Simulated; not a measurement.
# In8Se8Cl, a composed functional: a self-consistent calculation at fixed positions

Program: an electronic-structure code (development build), plane waves with its own PAW datasets. The cell is a crystal's, with a point defect. It was generated, and needn't be a real material.

## Input

Lengths are in Å, energies in eV and positions fractional. Keys for the starting density, mixing and convergence are left out.

```yaml
crystal:
  lattice:
    - [6.249974, 3.801525, -0.059212]
    - [-1.987218, 3.635063, 0.100663]
    - [1.79722, 4.011259, 17.524024]
  atoms:
    - { symbol: In, position: [0.054731, 0.458834, 0.160727] }
    - { symbol: In, position: [0.597862, 0.883178, 0.161185] }
    - { symbol: In, position: [0.985214, 0.670856, 0.651411] }
    - { symbol: In, position: [0.511929, 0.122182, 0.65808] }
    - { symbol: In, position: [0.504896, 0.829617, 0.359262] }
    - { symbol: In, position: [0.994807, 0.294302, 0.328647] }
    - { symbol: In, position: [0.434622, 0.085944, 0.849032] }
    - { symbol: In, position: [0.936914, 0.643749, 0.843773] }
    - { symbol: Se, position: [0.364085, 0.62745, 0.610913] }
    - { symbol: Se, position: [0.863231, 0.146098, 0.589749] }
    - { symbol: Se, position: [0.253838, 0.955655, 0.093824] }
    - { symbol: Se, position: [0.815278, 0.424339, 0.120955] }
    - { symbol: Se, position: [0.241032, 0.594635, 0.889104] }
    - { symbol: Se, position: [0.73623, 0.075326, 0.895282] }
    - { symbol: Se, position: [0.132847, 0.875992, 0.391935] }
    - { symbol: Se, position: [0.61128, 0.312193, 0.404543] }
    - { symbol: Cl, position: [0.768672, 0.809272, 0.466423] }
kpoints:
  mp_grid: { grid: [3, 5, 1], shift: [0.0, 0.5, 0.0] }
magnetization:
  spin_polarized: false
scf:
  occupations: { method: fermi_dirac, width: 0.0129 }
  lower_state_search: "off"
hamiltonian:
  pseudopotentials: { kind: paw }
  xc:
    exchange: { pbe: { weight: 1.0, kappa: 1.193, mu: 0.1978 } }
    correlation: pbe
total_charge: 1
basis:
  ecutwfc: 420
```

## Result

- Free energy: -89446.2637 eV per cell, -5261.5449 eV per atom (its zero depends on the PAW datasets)
- Energy extrapolated to zero smearing: -89446.2587 eV per cell
- Valence electrons: 238
- k-points at the start of the run: 8
- Spin: not polarised

Electrons near each atom are the smooth valence density's integral over a sphere (radii in Å: In 1.40, Se 1.40, Cl 1.28). The spheres may overlap, only waves up to 11 Å⁻¹ are summed, and the values aren't ionic charges.

| Atom | Electrons |
|---|---|
| In 1 | 11.96 |
| In 2 | 11.33 |
| In 3 | 11.46 |
| In 4 | 11.47 |
| In 5 | 11.62 |
| In 6 | 11.56 |
| In 7 | 11.51 |
| In 8 | 11.48 |
| Se 9 | 15.05 |
| Se 10 | 15.07 |
| Se 11 | 14.90 |
| Se 12 | 15.57 |
| Se 13 | 15.14 |
| Se 14 | 15.10 |
| Se 15 | 15.17 |
| Se 16 | 15.17 |
| Cl 17 | 6.23 |

Long-wave Fourier components of the smooth valence density, as its integral over the cell times exp(-iG·r), in electrons:

| h k l | d, Å | Re | Im |
|---|---|---|---|
| 0 0 1 | 17.486 | -8.79 | -2.26 |
| 0 0 2 | 8.743 | 0.35 | 3.74 |
| 1 0 0 | 7.178 | 5.91 | 8.70 |
| 1 0 1 | 7.127 | 9.64 | -16.4 |
| 1 0 -1 | 6.242 | 1.95 | -0.89 |
| 1 0 2 | 6.142 | -0.87 | -5.69 |
| 0 0 3 | 5.829 | -12.0 | 0.56 |
| 1 0 -2 | 5.098 | -5.27 | 11.5 |
| 1 0 3 | 5.008 | -9.13 | -10.8 |
| 0 0 4 | 4.372 | -138 | 6.69 |
| 1 0 -3 | 4.159 | -3.04 | -17.9 |
| 0 1 1 | 4.130 | -9.52 | 1.15 |
| 1 0 4 | 4.090 | -11.2 | -8.40 |
| 0 1 0 | 4.083 | 10.8 | 7.08 |

This state isn't known to be the ground state.
